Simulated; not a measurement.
# OBiCa3, HSE06: a self-consistent calculation at fixed positions

Program: an electronic-structure code (development build), plane waves with its own PAW datasets. The cell is a known structure type with other elements put in, at an estimated volume. It was generated, and needn't be a real material.

## Input

Lengths are in Å, energies in eV and positions fractional. Keys for the starting density, mixing and convergence are left out.

```yaml
crystal:
  lattice:
    - [4.856065, 0.0, 0.0]
    - [0.0, 4.856065, 0.0]
    - [0.0, 0.0, 4.856065]
  atoms:
    - { symbol: O, position: [0.5, 0.5, 0.5] }
    - { symbol: Bi, position: [0.0, 0.0, 0.0] }
    - { symbol: Ca, position: [0.0, 0.5, 0.5] }
    - { symbol: Ca, position: [0.5, 0.0, 0.5] }
    - { symbol: Ca, position: [0.5, 0.5, 0.0] }
kpoints:
  mp_grid: { grid: [2, 2, 2], shift: [0, 0, 0] }
magnetization:
  spin_polarized: false
scf:
  occupations: { method: fermi_dirac, width: 0.0871 }
hamiltonian:
  pseudopotentials: { kind: paw }
  xc: hse06
basis:
  ecutwfc: 420
```

## Result

The hybrid ran on the mesh above. Its free energy and density were then corrected to a 4×4×4 mesh, by adding the change that a PBE run showed between the two meshes.

- Free energy: -18425.6826 eV per cell, -3685.1365 eV per atom (its zero depends on the PAW datasets)
- Valence electrons: 51
- k-points at the start of the run: 4
- Spin: not polarised

Electrons near each atom are the smooth valence density's integral over a sphere (radii in Å: O 0.95, Bi 1.40, Ca 1.40). The spheres may overlap, only waves up to 11 Å⁻¹ are summed, and the values aren't ionic charges.

| Atom | Electrons |
|---|---|
| O 1 | 5.68 |
| Bi 2 | 13.00 |
| Ca 3 | 8.50 |
| Ca 4 | 8.50 |
| Ca 5 | 8.50 |

Long-wave Fourier components of the smooth valence density, as its integral over the cell times exp(-iG·r), in electrons:

| h k l | d, Å | Re | Im |
|---|---|---|---|
| 0 0 1 | 4.856 | -1.46 | 0.00 |
| 0 1 0 | 4.856 | -1.46 | 0.00 |
| 1 0 0 | 4.856 | -1.46 | 0.00 |
| 0 1 1 | 3.434 | 7.78 | 0.00 |
| 0 1 -1 | 3.434 | 7.78 | 0.00 |
| 1 0 1 | 3.434 | 7.78 | 0.00 |
| 1 0 -1 | 3.434 | 7.78 | 0.00 |
| 1 1 0 | 3.434 | 7.78 | 0.00 |
| 1 -1 0 | 3.434 | 7.78 | 0.00 |
| 1 1 1 | 2.804 | 18.7 | 0.00 |
| 1 1 -1 | 2.804 | 18.7 | 0.00 |
| 1 -1 1 | 2.804 | 18.7 | 0.00 |
| 1 -1 -1 | 2.804 | 18.7 | 0.00 |
| 0 0 2 | 2.428 | 23.8 | 0.00 |

This state isn't known to be the ground state.
